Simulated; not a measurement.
# TaCuN2, PBE: a self-consistent calculation at fixed positions

Program: an electronic-structure code (development build), plane waves with its own PAW datasets. The cell is strained, with displaced atoms. It was generated, and needn't be a real material.

## Input

Lengths are in Å, energies in eV and positions fractional. Keys for the starting density, mixing and convergence are left out.

```yaml
crystal:
  lattice:
    - [3.09751, -0.004772, -0.009256]
    - [-1.552887, 2.614587, 0.127335]
    - [-0.014402, -1.478839, 5.510547]
  atoms:
    - { symbol: Ta, position: [0.505833, 0.998274, 0.508699] }
    - { symbol: Cu, position: [0.960523, 0.96801, 0.990798] }
    - { symbol: "N", position: [0.076582, 0.252912, 0.333494] }
    - { symbol: "N", position: [0.857941, 0.735663, 0.621033] }
kpoints:
  mp_grid: { grid: [7, 7, 3], shift: [0.0, 0.5, 0.5] }
magnetization:
  spin_polarized: false
scf:
  occupations: { method: fermi_dirac }
  lower_state_search: "off"
hamiltonian:
  pseudopotentials: { kind: paw }
  xc: pbe
basis:
  ecutwfc: 420
```

## Result

- Free energy: -17324.6799 eV per cell, -4331.1700 eV per atom (its zero depends on the PAW datasets)
- Energy extrapolated to zero smearing: -17324.6796 eV per cell
- Valence electrons: 42
- k-points at the start of the run: 74
- Spin: not polarised

Electrons near each atom are the smooth valence density's integral over a sphere (radii in Å: Ta 1.40, Cu 1.40, N 1.02). The spheres may overlap, only waves up to 11 Å⁻¹ are summed, and the values aren't ionic charges.

| Atom | Electrons |
|---|---|
| Ta 1 | 12.86 |
| Cu 2 | 18.56 |
| N 3 | 5.24 |
| N 4 | 5.52 |

Long-wave Fourier components of the smooth valence density, as its integral over the cell times exp(-iG·r), in electrons:

| h k l | d, Å | Re | Im |
|---|---|---|---|
| 0 0 1 | 5.574 | 1.50 | 0.71 |
| 0 0 2 | 2.787 | 18.5 | 0.51 |
| 1 -1 0 | 2.654 | 11.7 | 1.55 |
| 1 0 0 | 2.644 | 12.4 | 4.58 |
| 0 1 0 | 2.555 | 18.1 | 2.74 |
| 0 1 -1 | 2.537 | 12.8 | 1.00 |
| 1 0 -1 | 2.503 | 18.3 | 2.55 |
| 1 -1 1 | 2.501 | 19.8 | 1.38 |
| 1 -1 -1 | 2.303 | 11.8 | -0.28 |
| 1 0 1 | 2.288 | 11.6 | 1.60 |
| 0 1 1 | 2.155 | 3.99 | 2.60 |
| 0 1 -2 | 2.123 | 11.4 | 2.58 |
| 1 0 -2 | 2.039 | 4.28 | 1.54 |
| 1 -1 2 | 2.033 | 4.09 | 0.63 |

This state isn't known to be the ground state.
